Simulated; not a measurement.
# In4S4, RPBE: a self-consistent calculation at fixed positions

Program: an electronic-structure code (development build), plane waves with its own PAW datasets. The cell is a slab in vacuum. It was generated, and needn't be a real material.

## Input

Lengths are in Å, energies in eV and positions fractional. Keys for the starting density, mixing and convergence are left out.

```yaml
crystal:
  lattice:
    - [11.822611, 0.0, 0.0]
    - [-0.194446, 4.498761, 0.0]
    - [0.0, 0.0, 20.20219935]
  atoms:
    - { symbol: In, position: [0.927102, 0.113505, 0.46669299] }
    - { symbol: In, position: [0.1487, 0.870894, 0.42074627] }
    - { symbol: In, position: [0.647952, 0.641114, 0.42916704] }
    - { symbol: In, position: [0.434622, 0.395694, 0.474066] }
    - { symbol: S, position: [0.728065, 0.019103, 0.51585484] }
    - { symbol: S, position: [0.470094, 0.976326, 0.57925373] }
    - { symbol: S, position: [0.973961, 0.508042, 0.56892368] }
    - { symbol: S, position: [0.2218, 0.526294, 0.51079232] }
kpoints:
  mp_grid: { grid: [2, 4, 1], shift: [0.5, 0.5, 0.0] }
magnetization:
  spin_polarized: false
scf:
  occupations: { method: fermi_dirac, width: 0.0396 }
  lower_state_search: "off"
hamiltonian:
  pseudopotentials: { kind: paw }
  xc: rpbe
efield:
  axis: 3
  dipole_correction: true
  amplitude: -0.241
basis:
  ecutwfc: 420
```

## Result

- Free energy: -26044.5126 eV per cell, -3255.5641 eV per atom (its zero depends on the PAW datasets)
- Energy extrapolated to zero smearing: -26044.4915 eV per cell
- Valence electrons: 76
- k-points at the start of the run: 4
- Spin: not polarised

Electrons near each atom are the smooth valence density's integral over a sphere (radii in Å: In 1.40, S 1.32). The spheres may overlap, only waves up to 11 Å⁻¹ are summed, and the values aren't ionic charges.

| Atom | Electrons |
|---|---|
| In 1 | 11.29 |
| In 2 | 11.29 |
| In 3 | 11.30 |
| In 4 | 11.26 |
| S 5 | 5.10 |
| S 6 | 4.89 |
| S 7 | 4.91 |
| S 8 | 5.07 |

Long-wave Fourier components of the smooth valence density, as its integral over the cell times exp(-iG·r), in electrons:

| h k l | d, Å | Re | Im |
|---|---|---|---|
| 0 0 1 | 20.202 | -70.2 | -9.75 |
| 1 0 0 | 11.812 | -0.04 | 0.38 |
| 1 0 1 | 10.197 | -0.07 | -1.71 |
| 1 0 -1 | 10.197 | 0.34 | 0.51 |
| 0 0 2 | 10.101 | 54.7 | 17.4 |
| 1 0 2 | 7.677 | -0.25 | 2.72 |
| 1 0 -2 | 7.677 | -0.58 | -0.56 |
| 0 0 3 | 6.734 | -34.4 | -21.6 |
| 2 0 0 | 5.906 | 7.70 | -4.01 |
| 1 0 3 | 5.850 | 1.04 | -2.83 |
| 1 0 -3 | 5.850 | 0.58 | -0.16 |
| 2 0 1 | 5.668 | -14.7 | 5.83 |
| 2 0 -1 | 5.668 | 0.51 | -1.20 |
| 2 0 2 | 5.098 | 17.9 | -3.21 |

This state isn't known to be the ground state.
